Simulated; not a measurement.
# Ga4Ni2Y2, a composed functional: a self-consistent calculation at fixed positions

Program: an electronic-structure code (development build), plane waves with its own PAW datasets. The cell is strained, with displaced atoms. It was generated, and needn't be a real material.

## Input

Lengths are in Å, energies in eV and positions fractional. Keys for the starting density, mixing and convergence are left out.

```yaml
crystal:
  lattice:
    - [4.182729, -0.144269, -0.036739]
    - [2.266855, -5.073707, 0.058205]
    - [0.058876, 0.10088, -6.808476]
  atoms:
    - { symbol: Ga, position: [0.388732, 0.254104, 0.969314] }
    - { symbol: Ga, position: [0.634578, 0.750082, 0.449509] }
    - { symbol: Ga, position: [0.663538, 0.713955, 0.046606] }
    - { symbol: Ga, position: [0.3552, 0.327276, 0.539808] }
    - { symbol: Ni, position: [0.708455, 0.452435, 0.741816] }
    - { symbol: Ni, position: [0.210269, 0.571795, 0.212295] }
    - { symbol: "Y", position: [0.085879, 0.864517, 0.737717] }
    - { symbol: "Y", position: [0.877885, 0.167331, 0.219314] }
kpoints:
  mp_grid: { grid: [3, 2, 2], shift: [0, 0, 0] }
magnetization:
  spin_polarized: false
scf:
  occupations: { method: fermi_dirac }
hamiltonian:
  pseudopotentials: { kind: paw }
  xc: { preset: r2scan0, exx: 0.251 }
basis:
  ecutwfc: 500
```

## Result

The hybrid ran on the mesh above. Its free energy and density were then corrected to a 5×4×3 mesh, by adding the change that an r2SCAN run showed between the two meshes.

- Free energy: -34563.5754 eV per cell, -4320.4469 eV per atom (its zero depends on the PAW datasets)
- Valence electrons: 110
- k-points at the start of the run: 8
- Spin: not polarised

Electrons near each atom are the smooth valence density's integral over a sphere (radii in Å: Ga 1.40, Ni 1.38, Y 1.40). The spheres may overlap, only waves up to 11 Å⁻¹ are summed, and the values aren't ionic charges.

| Atom | Electrons |
|---|---|
| Ga 1 | 12.29 |
| Ga 2 | 12.05 |
| Ga 3 | 12.19 |
| Ga 4 | 12.06 |
| Ni 5 | 17.82 |
| Ni 6 | 17.94 |
| Y 7 | 8.86 |
| Y 8 | 8.93 |

Long-wave Fourier components of the smooth valence density, as its integral over the cell times exp(-iG·r), in electrons:

| h k l | d, Å | Re | Im |
|---|---|---|---|
| 0 0 1 | 6.805 | 4.45 | -1.36 |
| 0 1 0 | 4.991 | -28.9 | 2.36 |
| 0 1 -1 | 4.085 | -10.3 | -0.65 |
| 0 1 1 | 3.966 | 10.4 | -1.87 |
| 1 1 0 | 3.951 | -1.70 | 5.72 |
| 1 0 0 | 3.759 | -15.9 | 2.89 |
| 1 1 1 | 3.425 | 14.3 | 9.14 |
| 1 1 -1 | 3.408 | -16.0 | -5.02 |
| 0 0 2 | 3.403 | -5.31 | -12.0 |
| 1 0 1 | 3.331 | -11.6 | -6.44 |
| 1 0 -1 | 3.251 | 14.1 | 5.07 |
| 0 1 -2 | 2.853 | 12.2 | -10.2 |
| 0 1 2 | 2.772 | 12.8 | 6.68 |
| 1 2 0 | 2.695 | 13.4 | -8.53 |

This state isn't known to be the ground state.
